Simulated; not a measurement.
# I, a composed functional: a self-consistent calculation at fixed positions

Program: an electronic-structure code (development build), plane waves with its own PAW datasets. The cell is a known structure type with other elements put in, at an estimated volume. It was generated, and needn't be a real material.

## Input

Lengths are in Å, energies in eV and positions fractional. Keys for the starting density, mixing and convergence are left out.

```yaml
crystal:
  lattice:
    - [-2.347339, 2.347339, 2.347339]
    - [2.347339, -2.347339, 2.347339]
    - [2.347339, 2.347339, -2.347339]
  atoms:
    - { symbol: I, position: [0.0, 0.0, 0.0] }
kpoints:
  mp_grid: { grid: [5, 5, 5], shift: [0.5, 0.5, 0.5] }
magnetization:
  spin_polarized: false
scf:
  occupations: { method: cold, width: 0.0163 }
  lower_state_search: "off"
hamiltonian:
  pseudopotentials: { kind: paw }
  xc: { exchange: { pbe: 0.45, rpw86: 0.55 }, correlation: lda }
basis:
  ecutwfc: 420
```

## Result

- Free energy: -7602.2765 eV per cell, -7602.2765 eV per atom (its zero depends on the PAW datasets)
- Energy extrapolated to zero smearing: -7602.2764 eV per cell
- Valence electrons: 17
- k-points at the start of the run: 10
- Spin: not polarised

Electrons near each atom are the smooth valence density's integral over a sphere (radii in Å: I 1.40). The spheres may overlap, only waves up to 11 Å⁻¹ are summed, and the values aren't ionic charges.

| Atom | Electrons |
|---|---|
| I 1 | 14.87 |

Long-wave Fourier components of the smooth valence density, as its integral over the cell times exp(-iG·r), in electrons:

| h k l | d, Å | Re | Im |
|---|---|---|---|
| 0 0 1 | 3.320 | 10.9 | 0.00 |
| 0 1 0 | 3.320 | 10.9 | 0.00 |
| 0 1 -1 | 3.320 | 10.9 | 0.00 |
| 1 0 0 | 3.320 | 10.9 | 0.00 |
| 1 0 -1 | 3.320 | 10.9 | 0.00 |
| 1 -1 0 | 3.320 | 10.9 | 0.00 |
| 1 1 -1 | 2.347 | 7.88 | 0.00 |
| 1 -1 1 | 2.347 | 7.88 | 0.00 |
| 1 -1 -1 | 2.347 | 7.88 | 0.00 |
| 0 1 1 | 1.917 | 6.15 | 0.00 |
| 0 1 -2 | 1.917 | 6.15 | 0.00 |
| 0 2 -1 | 1.917 | 6.15 | 0.00 |
| 1 0 1 | 1.917 | 6.15 | 0.00 |
| 1 0 -2 | 1.917 | 6.15 | 0.00 |

This state isn't known to be the ground state.
